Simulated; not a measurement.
# Ba2Mg2F8, r2SCAN: a self-consistent calculation at fixed positions

Program: an electronic-structure code (development build), plane waves with its own PAW datasets. The cell is strained, with displaced atoms. It was generated, and needn't be a real material.

## Input

Lengths are in Å, energies in eV and positions fractional. Keys for the starting density, mixing and convergence are left out.

```yaml
crystal:
  lattice:
    - [4.101926, -6.2e-05, -2.1e-05]
    - [2.051072, -7.201388, 6.3e-05]
    - [3.0e-05, 5.9e-05, -5.787216]
  atoms:
    - { symbol: Ba, position: [0.84811, 0.310176, 0.489607] }
    - { symbol: Ba, position: [0.130753, 0.725518, 0.990443] }
    - { symbol: Mg, position: [0.436658, 0.160272, 0.986997] }
    - { symbol: Mg, position: [0.568816, 0.815004, 0.509617] }
    - { symbol: F, position: [0.305906, 0.379959, 0.195859] }
    - { symbol: F, position: [0.658095, 0.600005, 0.699585] }
    - { symbol: F, position: [0.357905, 0.328834, 0.734774] }
    - { symbol: F, position: [0.684115, 0.6759, 0.227431] }
    - { symbol: F, position: [0.48863, 0.055428, 0.319156] }
    - { symbol: F, position: [0.524317, 0.939744, 0.817445] }
    - { symbol: F, position: [0.899134, 0.172034, 0.013281] }
    - { symbol: F, position: [0.086035, 0.838683, 0.506195] }
kpoints:
  mp_grid: { grid: [5, 3, 3], shift: [0.0, 0.5, 0.5] }
magnetization:
  spin_polarized: false
scf:
  occupations: { method: fermi_dirac }
  lower_state_search: "off"
hamiltonian:
  pseudopotentials: { kind: paw }
  xc: r2scan
basis:
  ecutwfc: 500
```

## Result

- Free energy: -22284.0021 eV per cell, -1857.0002 eV per atom (its zero depends on the PAW datasets)
- Energy extrapolated to zero smearing: -22284.0021 eV per cell
- Valence electrons: 96
- k-points at the start of the run: 23
- Spin: not polarised

Electrons near each atom are the smooth valence density's integral over a sphere (radii in Å: Ba 1.40, Mg 1.40, F 0.96). The spheres may overlap, only waves up to 11 Å⁻¹ are summed, and the values aren't ionic charges.

| Atom | Electrons |
|---|---|
| Ba 1 | 7.39 |
| Ba 2 | 7.36 |
| Mg 3 | 10.10 |
| Mg 4 | 9.99 |
| F 5 | 6.77 |
| F 6 | 6.80 |
| F 7 | 6.80 |
| F 8 | 6.80 |
| F 9 | 6.76 |
| F 10 | 6.81 |
| F 11 | 6.76 |
| F 12 | 6.76 |

Long-wave Fourier components of the smooth valence density, as its integral over the cell times exp(-iG·r), in electrons:

| h k l | d, Å | Re | Im |
|---|---|---|---|
| 0 1 0 | 7.201 | 7.03 | 0.41 |
| 0 0 1 | 5.787 | 0.35 | 0.94 |
| 0 1 -1 | 4.511 | 3.72 | -13.3 |
| 0 1 1 | 4.511 | -0.09 | -13.8 |
| 1 1 0 | 3.945 | -16.3 | -0.09 |
| 1 0 0 | 3.945 | -21.8 | 1.87 |
| 0 2 0 | 3.601 | -17.9 | 1.66 |
| 1 1 1 | 3.260 | 1.53 | 13.8 |
| 1 1 -1 | 3.260 | -3.79 | 9.45 |
| 1 0 1 | 3.260 | 0.08 | -10.8 |
| 1 0 -1 | 3.260 | 0.76 | -3.67 |
| 1 2 0 | 3.119 | 7.21 | 1.86 |
| 1 -1 0 | 3.119 | 3.17 | -1.37 |
| 0 2 -1 | 3.057 | 5.36 | -20.2 |

This state isn't known to be the ground state.
